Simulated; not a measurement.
# TeCu2Na2O6, a composed functional: a self-consistent calculation at fixed positions

Program: an electronic-structure code (development build), plane waves with its own PAW datasets. The cell is a slab in vacuum. It was generated, and needn't be a real material.

## Input

Lengths are in Å, energies in eV and positions fractional. Keys for the starting density, mixing and convergence are left out.

```yaml
crystal:
  lattice:
    - [5.148798, 0.0, 0.0]
    - [-1.96116, 4.794618, 0.0]
    - [0.0, 0.0, 20.91211069]
  atoms:
    - { symbol: Te, position: [0.251073, 0.260663, 0.53780235] }
    - { symbol: Cu, position: [0.916878, 0.595074, 0.5358017] }
    - { symbol: Cu, position: [0.594428, 0.935138, 0.53545322] }
    - { symbol: Na, position: [0.244266, 0.86938, 0.40891471] }
    - { symbol: Na, position: [0.870054, 0.234325, 0.40646304] }
    - { symbol: O, position: [0.522746, 0.212363, 0.48111559] }
    - { symbol: O, position: [0.319816, 0.003671, 0.59109223] }
    - { symbol: O, position: [0.987699, 0.321901, 0.59353696] }
    - { symbol: O, position: [0.199203, 0.540299, 0.48178711] }
    - { symbol: O, position: [0.942388, 0.951184, 0.4944795] }
    - { symbol: O, position: [0.571735, 0.568177, 0.58075128] }
kpoints:
  mp_grid: { grid: [4, 4, 1], shift: [0.5, 0.0, 0.0] }
magnetization:
  spin_polarized: false
scf:
  occupations: { method: fermi_dirac }
  lower_state_search: "off"
hamiltonian:
  pseudopotentials: { kind: paw }
  xc: { exchange: { rpbe: 0.35, pbe: 0.65 }, correlation: pbe }
efield:
  axis: 3
  dipole_correction: true
  amplitude: -0.011
basis:
  ecutwfc: 420
```

## Result

- Free energy: -26612.6310 eV per cell, -2419.3301 eV per atom (its zero depends on the PAW datasets)
- Energy extrapolated to zero smearing: -26612.5409 eV per cell
- Valence electrons: 108
- k-points at the start of the run: 8
- Spin: not polarised

Electrons near each atom are the smooth valence density's integral over a sphere (radii in Å: Te 1.40, Cu 1.40, Na 1.40, O 0.95). The spheres may overlap, only waves up to 11 Å⁻¹ are summed, and the values aren't ionic charges.

| Atom | Electrons |
|---|---|
| Te 1 | 15.31 |
| Cu 2 | 18.93 |
| Cu 3 | 18.86 |
| Na 4 | 8.36 |
| Na 5 | 8.30 |
| O 6 | 5.74 |
| O 7 | 5.66 |
| O 8 | 5.62 |
| O 9 | 5.72 |
| O 10 | 5.73 |
| O 11 | 5.60 |

Long-wave Fourier components of the smooth valence density, as its integral over the cell times exp(-iG·r), in electrons:

| h k l | d, Å | Re | Im |
|---|---|---|---|
| 0 0 1 | 20.912 | -99.9 | 10.3 |
| 0 0 2 | 10.456 | 78.6 | -19.8 |
| 0 0 3 | 6.971 | -50.6 | 27.5 |
| 0 0 4 | 5.228 | 23.7 | -32.4 |
| 0 1 0 | 4.795 | 5.95 | -3.22 |
| 1 0 0 | 4.766 | 5.62 | -1.20 |
| 0 1 1 | 4.673 | -5.81 | -1.35 |
| 0 1 -1 | 4.673 | -4.50 | 5.80 |
| 1 0 1 | 4.646 | -6.05 | -2.72 |
| 1 0 -1 | 4.646 | -3.48 | 3.71 |
| 0 1 2 | 4.358 | 4.65 | 6.23 |
| 0 1 -2 | 4.358 | 1.53 | -5.62 |
| 1 0 2 | 4.336 | 5.37 | 6.68 |
| 1 0 -2 | 4.336 | -0.18 | -4.05 |

This state isn't known to be the ground state.
